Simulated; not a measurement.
# Al2In2Hg4O2, r2SCAN: a self-consistent calculation at fixed positions

Program: an electronic-structure code (development build), plane waves with its own PAW datasets. The cell is a known structure type with other elements put in, then strained and with its atoms displaced. It was generated, and needn't be a real material.

## Input

Lengths are in Å, energies in eV and positions fractional. Keys for the starting density, mixing and convergence are left out.

```yaml
crystal:
  lattice:
    - [3.819558, 0.029381, 0.004881]
    - [0.029342, 3.85571, -0.02749]
    - [0.015542, -0.087644, 12.106212]
  atoms:
    - { symbol: Al, position: [0.245727, 0.231919, 0.096925] }
    - { symbol: Al, position: [0.758828, 0.762248, 0.906949] }
    - { symbol: In, position: [0.267757, 0.274277, 0.599219] }
    - { symbol: In, position: [0.759678, 0.750641, 0.396941] }
    - { symbol: Hg, position: [0.223293, 0.258198, 0.411352] }
    - { symbol: Hg, position: [0.741474, 0.75486, 0.596808] }
    - { symbol: Hg, position: [0.245337, 0.264023, 0.801329] }
    - { symbol: Hg, position: [0.764414, 0.733105, 0.204038] }
    - { symbol: O, position: [0.754657, 0.240401, 0.00651] }
    - { symbol: O, position: [0.248149, 0.752829, 0.001221] }
kpoints:
  mp_grid: { grid: [5, 5, 2], shift: [0.0, 0.5, 0.0] }
magnetization:
  spin_polarized: false
scf:
  occupations: { method: fermi_dirac }
  lower_state_search: "off"
hamiltonian:
  pseudopotentials: { kind: paw }
  xc: r2scan
basis:
  ecutwfc: 500
```

## Result

- Free energy: -68747.1855 eV per cell, -6874.7186 eV per atom (its zero depends on the PAW datasets)
- Energy extrapolated to zero smearing: -68747.1439 eV per cell
- Valence electrons: 124
- k-points at the start of the run: 26
- Spin: not polarised

Electrons near each atom are the smooth valence density's integral over a sphere (radii in Å: Al 1.40, In 1.40, Hg 1.40, O 0.95). The spheres may overlap, only waves up to 11 Å⁻¹ are summed, and the values aren't ionic charges.

| Atom | Electrons |
|---|---|
| Al 1 | 1.84 |
| Al 2 | 1.80 |
| In 3 | 12.11 |
| In 4 | 12.07 |
| Hg 5 | 19.08 |
| Hg 6 | 18.99 |
| Hg 7 | 18.70 |
| Hg 8 | 18.76 |
| O 9 | 5.61 |
| O 10 | 5.61 |

Long-wave Fourier components of the smooth valence density, as its integral over the cell times exp(-iG·r), in electrons:

| h k l | d, Å | Re | Im |
|---|---|---|---|
| 0 0 1 | 12.105 | -24.4 | 0.05 |
| 0 0 2 | 6.053 | 4.22 | -0.16 |
| 0 0 3 | 4.035 | -2.82 | 0.30 |
| 0 1 0 | 3.855 | -3.95 | 0.10 |
| 1 0 0 | 3.819 | 3.28 | 0.17 |
| 0 1 -1 | 3.689 | -19.8 | -0.08 |
| 0 1 1 | 3.658 | 21.7 | 0.05 |
| 1 0 1 | 3.645 | 20.9 | -3.58 |
| 1 0 -1 | 3.639 | -21.4 | 3.31 |
| 0 1 -2 | 3.273 | -20.9 | -2.26 |
| 1 0 2 | 3.234 | 22.7 | 1.58 |
| 0 1 2 | 3.231 | 24.7 | -1.81 |
| 1 0 -2 | 3.226 | -23.7 | -5.56 |
| 0 0 4 | 3.026 | -12.5 | -0.29 |

This state isn't known to be the ground state.
